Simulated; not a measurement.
# EuCo2Al9, r2SCAN: a self-consistent calculation at fixed positions

Program: an electronic-structure code (development build), plane waves with its own PAW datasets. The cell is a slab in vacuum. It was generated, and needn't be a real material.

## Input

Lengths are in Å, energies in eV and positions fractional. Keys for the starting density, mixing and convergence are left out.

```yaml
crystal:
  lattice:
    - [7.939955, 0.0, 0.0]
    - [4.21949, -7.672907, 0.0]
    - [0.0, 0.0, 20.30107084]
  atoms:
    - { symbol: Eu, position: [0.979342, 0.030693, 0.41932] }
    - { symbol: Co, position: [0.22219, 0.542393, 0.54262177] }
    - { symbol: Co, position: [0.618558, 0.756992, 0.47341985] }
    - { symbol: Al, position: [0.402113, 0.240646, 0.58130288] }
    - { symbol: Al, position: [0.418437, 0.622649, 0.49320082] }
    - { symbol: Al, position: [0.93821, 0.616363, 0.5137983] }
    - { symbol: Al, position: [0.088376, 0.76343, 0.57931052] }
    - { symbol: Al, position: [0.704872, 0.960838, 0.54755094] }
    - { symbol: Al, position: [0.540281, 0.302865, 0.48139557] }
    - { symbol: Al, position: [0.77105, 0.468997, 0.41869713] }
    - { symbol: Al, position: [0.18284, 0.277221, 0.45218062] }
    - { symbol: Al, position: [0.322024, 0.016544, 0.54387661] }
kpoints:
  mp_grid: { grid: [3, 3, 1], shift: [0.0, 0.5, 0.0] }
magnetization:
  spin_polarized: false
scf:
  occupations: { method: methfessel_paxton, width: 0.0109 }
hamiltonian:
  pseudopotentials: { kind: paw }
  xc: r2scan
efield:
  axis: 3
  dipole_correction: true
basis:
  ecutwfc: 500
```

## Result

- Free energy: -23888.2418 eV per cell, -1990.6868 eV per atom (its zero depends on the PAW datasets)
- Energy extrapolated to zero smearing: -23888.2419 eV per cell
- Valence electrons: 78
- k-points at the start of the run: 5
- Spin: not polarised

Electrons near each atom are the smooth valence density's integral over a sphere (radii in Å: Eu 1.40, Co 1.39, Al 1.40). The spheres may overlap, only waves up to 11 Å⁻¹ are summed, and the values aren't ionic charges.

| Atom | Electrons |
|---|---|
| Eu 1 | 14.64 |
| Co 2 | 17.28 |
| Co 3 | 16.51 |
| Al 4 | 2.10 |
| Al 5 | 2.15 |
| Al 6 | 2.35 |
| Al 7 | 2.81 |
| Al 8 | 1.96 |
| Al 9 | 2.00 |
| Al 10 | 1.82 |
| Al 11 | 1.78 |
| Al 12 | 1.88 |

Long-wave Fourier components of the smooth valence density, as its integral over the cell times exp(-iG·r), in electrons:

| h k l | d, Å | Re | Im |
|---|---|---|---|
| 0 0 1 | 20.301 | -72.2 | -4.39 |
| 0 0 2 | 10.150 | 56.8 | 7.22 |
| 0 1 0 | 7.673 | -2.40 | 16.0 |
| 0 1 1 | 7.177 | 2.35 | -24.7 |
| 0 1 -1 | 7.177 | 4.63 | -7.58 |
| 1 1 0 | 7.144 | 1.58 | 6.51 |
| 1 0 0 | 6.957 | 3.12 | -4.75 |
| 0 0 3 | 6.767 | -37.0 | -7.58 |
| 1 1 1 | 6.739 | -9.51 | -11.2 |
| 1 1 -1 | 6.739 | 9.31 | -0.82 |
| 1 0 1 | 6.582 | 6.90 | 0.00 |
| 1 0 -1 | 6.582 | -9.70 | 8.90 |
| 0 1 2 | 6.121 | -4.81 | 31.8 |
| 0 1 -2 | 6.121 | -7.80 | 0.83 |

This state isn't known to be the ground state.
